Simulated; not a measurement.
# BaCrO3, a composed functional: a self-consistent calculation at fixed positions

Program: an electronic-structure code (development build), plane waves with its own PAW datasets. The cell is a known structure type with other elements put in, at an estimated volume. It was generated, and needn't be a real material.

## Input

Lengths are in Å, energies in eV and positions fractional. Keys for the starting density, mixing and convergence are left out.

```yaml
crystal:
  lattice:
    - [-4.00725141, 0.0, 0.0]
    - [0.0, -2.85353657, 2.8623371]
    - [0.0, 2.85353657, 2.8623371]
  atoms:
    - { symbol: Ba, position: [0.0, 0.0, 0.0] }
    - { symbol: Cr, position: [0.5, 0.5079, 0.5079], spin: 3.0 }
    - { symbol: O, position: [0.0, 0.4921, 0.4921] }
    - { symbol: O, position: [0.5, 0.99371, 0.50251] }
    - { symbol: O, position: [0.5, 0.50251, 0.99371] }
kpoints:
  mp_grid: { grid: [5, 5, 5], shift: [0, 0, 0] }
magnetization:
  spin_polarized: true
scf:
  occupations: { method: fermi_dirac, width: 0.0126 }
hamiltonian:
  pseudopotentials: { kind: paw }
  xc: { exchange: pbesol, correlation: pbesol, exx: { coeff: 0.205 } }
basis:
  ecutwfc: 420
```

## Result

- Free energy: -10931.4943 eV per cell, -2186.2989 eV per atom (its zero depends on the PAW datasets)
- Energy extrapolated to zero smearing: -10931.4942 eV per cell
- Valence electrons: 42
- k-points at the start of the run: 27
- Spin: collinear
- Total spin moment of the cell: about 2.0 μB

Electrons near each atom are the smooth valence density's integral over a sphere (radii in Å: Ba 1.40, Cr 1.40, O 0.95). The spheres may overlap, only waves up to 11 Å⁻¹ are summed, and the values aren't ionic charges. The spin moments are the program's own, from other spheres that don't overlap.

| Atom | Electrons | Spin moment, μB |
|---|---|---|
| Ba 1 | 7.39 | 0.00 |
| Cr 2 | 13.72 | 1.82 |
| O 3 | 5.65 | -0.05 |
| O 4 | 5.65 | -0.04 |
| O 5 | 5.65 | -0.04 |

Long-wave Fourier components of the smooth valence density, as the integral over the cell of the density times exp(-iG·r), in electrons:

| h k l | d, Å | Re | Im |
|---|---|---|---|
| 0 1 0 | 4.042 | -10.5 | 0.57 |
| 0 0 1 | 4.042 | -10.5 | 0.57 |
| 1 0 0 | 4.007 | -10.6 | 0.00 |
| 0 1 1 | 2.862 | 7.48 | -0.68 |
| 0 1 -1 | 2.853 | 7.60 | 0.00 |
| 1 1 0 | 2.846 | 7.56 | -0.91 |
| 1 -1 0 | 2.846 | 7.49 | 0.91 |
| 1 0 1 | 2.846 | 7.49 | -0.91 |
| 1 0 -1 | 2.846 | 7.56 | 0.91 |
| 1 1 1 | 2.329 | 5.20 | 1.31 |
| 1 -1 -1 | 2.329 | 5.20 | -1.31 |
| 1 1 -1 | 2.324 | 5.14 | 0.00 |
| 1 -1 1 | 2.324 | 5.14 | 0.00 |
| 0 2 0 | 2.021 | 16.6 | -0.20 |

This state isn't known to be the ground state. A hybrid can settle in a wrong state on a partly filled d or f shell, so these values are doubtful.
